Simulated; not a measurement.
# B6, a composed functional: a self-consistent calculation at fixed positions

Program: an electronic-structure code (development build), plane waves with its own PAW datasets. The cell is a crystal's, with a point defect. It was generated, and needn't be a real material.

## Input

Lengths are in Å, energies in eV and positions fractional. Keys for the starting density, mixing and convergence are left out.

```yaml
crystal:
  lattice:
    - [4.226571, 0.031425, -0.028221]
    - [0.031425, 4.245046, 0.038245]
    - [-0.028221, 0.038245, 4.255771]
  atoms:
    - { symbol: B, position: [0.218018, 0.508903, 0.505655] }
    - { symbol: B, position: [0.511822, 0.193862, 0.527446] }
    - { symbol: B, position: [0.802607, 0.486616, 0.516313] }
    - { symbol: B, position: [0.529889, 0.794889, 0.48893] }
    - { symbol: B, position: [0.510821, 0.504722, 0.230944] }
    - { symbol: B, position: [0.516129, 0.519257, 0.823755] }
kpoints:
  mp_grid: { grid: [3, 3, 3], shift: [0, 0, 0] }
magnetization:
  spin_polarized: false
scf:
  occupations: { method: cold, width: 0.0249 }
hamiltonian:
  pseudopotentials: { kind: paw }
  xc: { preset: r2scan0, exx: 0.379 }
basis:
  ecutwfc: 500
```

## Result

The hybrid ran on the mesh above. Its free energy and density were then corrected to a 4×4×4 mesh, by adding the change that an r2SCAN run showed between the two meshes.

- Free energy: -934.4039 eV per cell, -155.7340 eV per atom (its zero depends on the PAW datasets)
- Valence electrons: 18
- k-points at the start of the run: 14
- Spin: not polarised

Electrons near each atom are the smooth valence density's integral over a sphere (radii in Å: B 1.15). The spheres may overlap, only waves up to 11 Å⁻¹ are summed, and the values aren't ionic charges.

| Atom | Electrons |
|---|---|
| B 1 | 3.24 |
| B 2 | 3.20 |
| B 3 | 3.37 |
| B 4 | 3.39 |
| B 5 | 3.50 |
| B 6 | 3.11 |

Long-wave Fourier components of the smooth valence density, as its integral over the cell times exp(-iG·r), in electrons:

| h k l | d, Å | Re | Im |
|---|---|---|---|
| 0 0 1 | 4.255 | -6.82 | 0.23 |
| 0 1 0 | 4.244 | -6.79 | 0.30 |
| 1 0 0 | 4.226 | -6.84 | 0.81 |
| 0 1 1 | 3.033 | 1.41 | 0.11 |
| 1 0 -1 | 3.019 | 1.43 | -0.41 |
| 1 1 0 | 3.017 | 1.21 | -0.37 |
| 1 0 1 | 2.978 | 0.97 | -0.12 |
| 0 1 -1 | 2.978 | 0.84 | -0.02 |
| 1 -1 0 | 2.972 | 1.19 | 0.17 |
| 1 1 1 | 2.465 | 1.51 | -0.34 |
| 1 -1 -1 | 2.462 | 1.44 | 0.12 |
| 1 1 -1 | 2.458 | 1.65 | 0.06 |
| 1 -1 1 | 2.412 | 1.74 | -0.38 |
| 0 0 2 | 2.127 | 1.82 | 0.00 |

This state isn't known to be the ground state.
